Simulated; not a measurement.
# Ni2Cl4Se, a composed functional: a self-consistent calculation at fixed positions

Program: an electronic-structure code (development build), plane waves with its own PAW datasets. The cell is a crystal's, with a point defect. It was generated, and needn't be a real material.

## Input

Lengths are in Å, energies in eV and positions fractional. Keys for the starting density, mixing and convergence are left out.

```yaml
crystal:
  lattice:
    - [5.734499, 3.302383, -0.005973]
    - [-1.919574, 3.316368, -0.005583]
    - [0.003717, -2.219368, 6.310735]
  atoms:
    - { symbol: Ni, position: [0.998152, 0.984672, 0.013423] }
    - { symbol: Ni, position: [0.478029, 0.488102, 0.975965] }
    - { symbol: Cl, position: [0.128411, 0.349903, 0.776109] }
    - { symbol: Cl, position: [0.630843, 0.869939, 0.781339] }
    - { symbol: Cl, position: [0.396461, 0.090986, 0.240976] }
    - { symbol: Cl, position: [0.853037, 0.665278, 0.232922] }
    - { symbol: Se, position: [0.220096, 0.790706, 0.545712] }
kpoints:
  mp_grid: { grid: [3, 5, 3], shift: [0.0, 0.0, 0.0] }
magnetization:
  spin_polarized: false
scf:
  occupations: { method: methfessel_paxton, width: 0.0633 }
  lower_state_search: "off"
hamiltonian:
  pseudopotentials: { kind: paw }
  xc: { exchange: r2scan, correlation: pbesol }
basis:
  ecutwfc: 500
```

## Result

- Free energy: -21528.6354 eV per cell, -3075.5193 eV per atom (its zero depends on the PAW datasets)
- Energy extrapolated to zero smearing: -21528.6345 eV per cell
- Valence electrons: 80
- k-points at the start of the run: 23
- Spin: not polarised

Electrons near each atom are the smooth valence density's integral over a sphere (radii in Å: Ni 1.38, Cl 1.28, Se 1.40). The spheres may overlap, only waves up to 11 Å⁻¹ are summed, and the values aren't ionic charges.

| Atom | Electrons |
|---|---|
| Ni 1 | 16.93 |
| Ni 2 | 16.97 |
| Cl 3 | 6.20 |
| Cl 4 | 6.16 |
| Cl 5 | 6.13 |
| Cl 6 | 6.14 |
| Se 7 | 14.68 |

Long-wave Fourier components of the smooth valence density, as its integral over the cell times exp(-iG·r), in electrons:

| h k l | d, Å | Re | Im |
|---|---|---|---|
| 1 0 0 | 6.516 | 1.69 | -15.0 |
| 0 0 1 | 6.307 | 22.3 | 4.89 |
| 1 0 -1 | 4.986 | -7.20 | 13.1 |
| 1 0 1 | 4.183 | 2.70 | 8.56 |
| 0 1 -1 | 3.669 | -1.35 | -6.90 |
| 0 1 0 | 3.663 | 4.98 | 13.1 |
| 1 -1 0 | 3.268 | 18.8 | -4.81 |
| 1 1 -1 | 3.265 | 14.1 | 0.90 |
| 2 0 0 | 3.258 | 16.5 | -0.19 |
| 0 0 2 | 3.154 | 22.0 | -2.85 |
| 1 -1 1 | 3.134 | 24.3 | 3.85 |
| 2 0 -1 | 3.125 | 21.8 | 9.70 |
| 1 1 0 | 3.123 | 23.6 | 3.33 |
| 1 0 -2 | 3.055 | 7.98 | -3.55 |

This state isn't known to be the ground state.
